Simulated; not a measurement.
# O8Re2Bi2, PBE: a self-consistent calculation at fixed positions

Program: an electronic-structure code (development build), plane waves with its own PAW datasets. The cell is strained, with displaced atoms. It was generated, and needn't be a real material.

## Input

Lengths are in Å, energies in eV and positions fractional. Keys for the starting density, mixing and convergence are left out.

```yaml
crystal:
  lattice:
    - [3.746708, -0.009379, -0.004105]
    - [1.891572, -7.501861, -0.029293]
    - [0.005917, -0.020216, -5.543766]
  atoms:
    - { symbol: O, position: [0.182618, 0.626862, 0.505259] }
    - { symbol: O, position: [0.806026, 0.381292, 0.018399] }
    - { symbol: O, position: [0.826771, 0.372881, 0.484019] }
    - { symbol: O, position: [0.19936, 0.612977, 0.984066] }
    - { symbol: Re, position: [0.090107, 0.824615, 0.750752] }
    - { symbol: Re, position: [0.912654, 0.1631, 0.24746] }
    - { symbol: Bi, position: [0.343938, 0.37915, 0.749428] }
    - { symbol: Bi, position: [0.674159, 0.638911, 0.248621] }
    - { symbol: O, position: [0.566938, 0.817496, 0.745747] }
    - { symbol: O, position: [0.405929, 0.17279, 0.242451] }
    - { symbol: O, position: [0.989046, 0.990791, 0.999547] }
    - { symbol: O, position: [0.020946, 0.985682, 0.495372] }
kpoints:
  mp_grid: { grid: [5, 3, 3], shift: [0.0, 0.0, 0.0] }
magnetization:
  spin_polarized: false
scf:
  occupations: { method: fermi_dirac }
  lower_state_search: "off"
hamiltonian:
  pseudopotentials: { kind: paw }
  xc: pbe
basis:
  ecutwfc: 420
```

## Result

- Free energy: -51065.7508 eV per cell, -4255.4792 eV per atom (its zero depends on the PAW datasets)
- Energy extrapolated to zero smearing: -51065.6953 eV per cell
- Valence electrons: 108
- k-points at the start of the run: 23
- Spin: not polarised

Electrons near each atom are the smooth valence density's integral over a sphere (radii in Å: O 0.95, Re 1.40, Bi 1.40). The spheres may overlap, only waves up to 11 Å⁻¹ are summed, and the values aren't ionic charges.

| Atom | Electrons |
|---|---|
| O 1 | 5.74 |
| O 2 | 5.71 |
| O 3 | 5.70 |
| O 4 | 5.75 |
| Re 5 | 14.91 |
| Re 6 | 14.60 |
| Bi 7 | 12.72 |
| Bi 8 | 12.65 |
| O 9 | 5.88 |
| O 10 | 5.84 |
| O 11 | 5.80 |
| O 12 | 5.80 |

Long-wave Fourier components of the smooth valence density, as its integral over the cell times exp(-iG·r), in electrons:

| h k l | d, Å | Re | Im |
|---|---|---|---|
| 0 1 0 | 7.497 | -5.18 | 2.31 |
| 0 0 1 | 5.544 | 0.40 | -0.60 |
| 0 1 1 | 4.473 | -14.6 | -2.41 |
| 0 1 -1 | 4.442 | 13.9 | 1.07 |
| 0 2 0 | 3.748 | -6.84 | 0.54 |
| 1 1 0 | 3.639 | 20.4 | 0.47 |
| 1 0 0 | 3.631 | 15.5 | -0.84 |
| 0 2 1 | 3.116 | -34.7 | -0.50 |
| 0 2 -1 | 3.095 | 36.9 | -0.89 |
| 1 1 1 | 3.048 | -19.1 | 2.72 |
| 1 0 1 | 3.038 | 18.5 | -0.57 |
| 1 1 -1 | 3.037 | 19.8 | -0.99 |
| 1 0 -1 | 3.037 | -20.3 | 2.44 |
| 1 2 0 | 3.005 | 7.78 | -1.06 |

This state isn't known to be the ground state.
